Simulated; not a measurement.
# Sr2H2Cr2, a composed functional: a self-consistent calculation at fixed positions

Program: an electronic-structure code (development build), plane waves with its own PAW datasets. The cell is a known structure type with other elements put in, at an estimated volume. It was generated, and needn't be a real material.

## Input

Lengths are in Å, energies in eV and positions fractional. Keys for the starting density, mixing and convergence are left out.

```yaml
crystal:
  lattice:
    - [3.80446, 0.0, 0.0]
    - [0.0, 3.80446, 0.0]
    - [0.0, 0.0, 6.519632]
  atoms:
    - { symbol: Sr, position: [0.0, 0.5, 0.155], spin: 0.0 }
    - { symbol: Sr, position: [0.5, 0.0, 0.845], spin: 0.0 }
    - { symbol: H, position: [0.0, 0.0, 0.0], spin: 0.0 }
    - { symbol: H, position: [0.5, 0.5, 0.0], spin: 0.0 }
    - { symbol: Cr, position: [0.0, 0.5, 0.68], spin: 3.0 }
    - { symbol: Cr, position: [0.5, 0.0, 0.32], spin: 3.0 }
kpoints:
  mp_grid: { grid: [5, 5, 3], shift: [0, 0, 0] }
magnetization:
  spin_polarized: true
scf:
  occupations: { method: cold, width: 0.1757 }
hamiltonian:
  pseudopotentials: { kind: paw }
  xc: { preset: r2scan0, exx: 0.185 }
basis:
  ecutwfc: 500
```

## Result

- Free energy: -13900.7495 eV per cell, -2316.7916 eV per atom (its zero depends on the PAW datasets)
- Energy extrapolated to zero smearing: -13900.7495 eV per cell
- Valence electrons: 50
- k-points at the start of the run: 12
- Spin: collinear
- Total spin moment of the cell: about 0.0 μB

Electrons near each atom are the smooth valence density's integral over a sphere (radii in Å: Sr 1.40, H 0.66, Cr 1.40). The spheres may overlap, only waves up to 11 Å⁻¹ are summed, and the values aren't ionic charges. The spin moments are the program's own, from other spheres that don't overlap.

| Atom | Electrons | Spin moment, μB |
|---|---|---|
| Sr 1 | 8.41 | -0.05 |
| Sr 2 | 8.41 | 0.05 |
| H 3 | 0.75 | 0.00 |
| H 4 | 0.75 | 0.00 |
| Cr 5 | 13.06 | 4.36 |
| Cr 6 | 13.06 | -4.36 |

Long-wave Fourier components of the smooth valence density, as its integral over the cell times exp(-iG·r), in electrons:

| h k l | d, Å | Re | Im |
|---|---|---|---|
| 0 0 1 | 6.520 | 0.36 | 0.00 |
| 0 1 1 | 3.286 | 0.00 | -9.57 |
| 0 1 -1 | 3.286 | 0.00 | 9.57 |
| 1 0 1 | 3.286 | 0.00 | 9.57 |
| 1 0 -1 | 3.286 | 0.00 | -9.57 |
| 0 0 2 | 3.260 | -14.7 | 0.00 |
| 1 1 0 | 2.690 | -24.1 | 0.00 |
| 1 -1 0 | 2.690 | -24.1 | 0.00 |
| 1 1 1 | 2.487 | 4.33 | 0.00 |
| 1 1 -1 | 2.487 | 4.33 | 0.00 |
| 1 -1 1 | 2.487 | 4.33 | 0.00 |
| 1 -1 -1 | 2.487 | 4.33 | 0.00 |
| 0 1 2 | 2.475 | 0.00 | 19.2 |
| 0 1 -2 | 2.475 | 0.00 | -19.2 |

This state isn't known to be the ground state.
